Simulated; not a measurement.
# Cd4Li4, LDA: a self-consistent calculation at fixed positions

Program: an electronic-structure code (development build), plane waves with its own PAW datasets. The cell is a crystal's, with a point defect. It was generated, and needn't be a real material.

## Input

Lengths are in Å, energies in eV and positions fractional. Keys for the starting density, mixing and convergence are left out.

```yaml
crystal:
  lattice:
    - [6.644157, 3.346806, 0.113343]
    - [-0.110097, 6.913806, -0.011599]
    - [0.059571, -0.0058, 3.370085]
  atoms:
    - { symbol: Cd, position: [0.016599, 0.998479, 0.040864] }
    - { symbol: Cd, position: [0.947344, 0.526915, 0.004497] }
    - { symbol: Cd, position: [0.479994, 0.22773, 0.970538] }
    - { symbol: Li, position: [0.515467, 0.739677, 0.99127] }
    - { symbol: Li, position: [0.255133, 0.144797, 0.54261] }
    - { symbol: Li, position: [0.215434, 0.671537, 0.553525] }
    - { symbol: Cd, position: [0.803736, 0.352458, 0.513961] }
    - { symbol: Li, position: [0.775175, 0.819151, 0.491968] }
kpoints:
  mp_grid: { grid: [3, 3, 5], shift: [0.0, 0.5, 0.5] }
magnetization:
  spin_polarized: false
scf:
  occupations: { method: fermi_dirac }
  lower_state_search: "off"
hamiltonian:
  pseudopotentials: { kind: paw }
  xc: lda
basis:
  ecutwfc: 420
```

## Result

- Free energy: -33278.5947 eV per cell, -4159.8243 eV per atom (its zero depends on the PAW datasets)
- Energy extrapolated to zero smearing: -33278.5479 eV per cell
- Valence electrons: 92
- k-points at the start of the run: 23
- Spin: not polarised

Electrons near each atom are the smooth valence density's integral over a sphere (radii in Å: Cd 1.40, Li 1.40). The spheres may overlap, only waves up to 11 Å⁻¹ are summed, and the values aren't ionic charges.

| Atom | Electrons |
|---|---|
| Cd 1 | 18.80 |
| Cd 2 | 18.94 |
| Cd 3 | 18.70 |
| Li 4 | 2.54 |
| Li 5 | 2.74 |
| Li 6 | 2.62 |
| Cd 7 | 18.93 |
| Li 8 | 2.79 |

Long-wave Fourier components of the smooth valence density, as its integral over the cell times exp(-iG·r), in electrons:

| h k l | d, Å | Re | Im |
|---|---|---|---|
| 1 0 0 | 6.694 | 21.7 | 16.6 |
| 0 1 0 | 6.223 | -6.73 | -24.0 |
| 1 1 0 | 6.062 | 3.06 | -3.10 |
| 1 -1 0 | 3.805 | -11.1 | -27.5 |
| 2 1 0 | 3.695 | 21.4 | -19.5 |
| 1 2 0 | 3.455 | 24.6 | 5.55 |
| 0 0 1 | 3.369 | 24.5 | 1.03 |
| 2 0 0 | 3.347 | 24.4 | 18.0 |
| 0 2 0 | 3.112 | 5.12 | 2.90 |
| 1 0 1 | 3.053 | 5.84 | -15.5 |
| 2 2 0 | 3.031 | 9.01 | -15.7 |
| 0 1 -1 | 2.986 | 5.15 | 3.51 |
| 1 0 -1 | 2.967 | 5.45 | -3.61 |
| 1 1 1 | 2.962 | -11.3 | 14.5 |

This state isn't known to be the ground state.
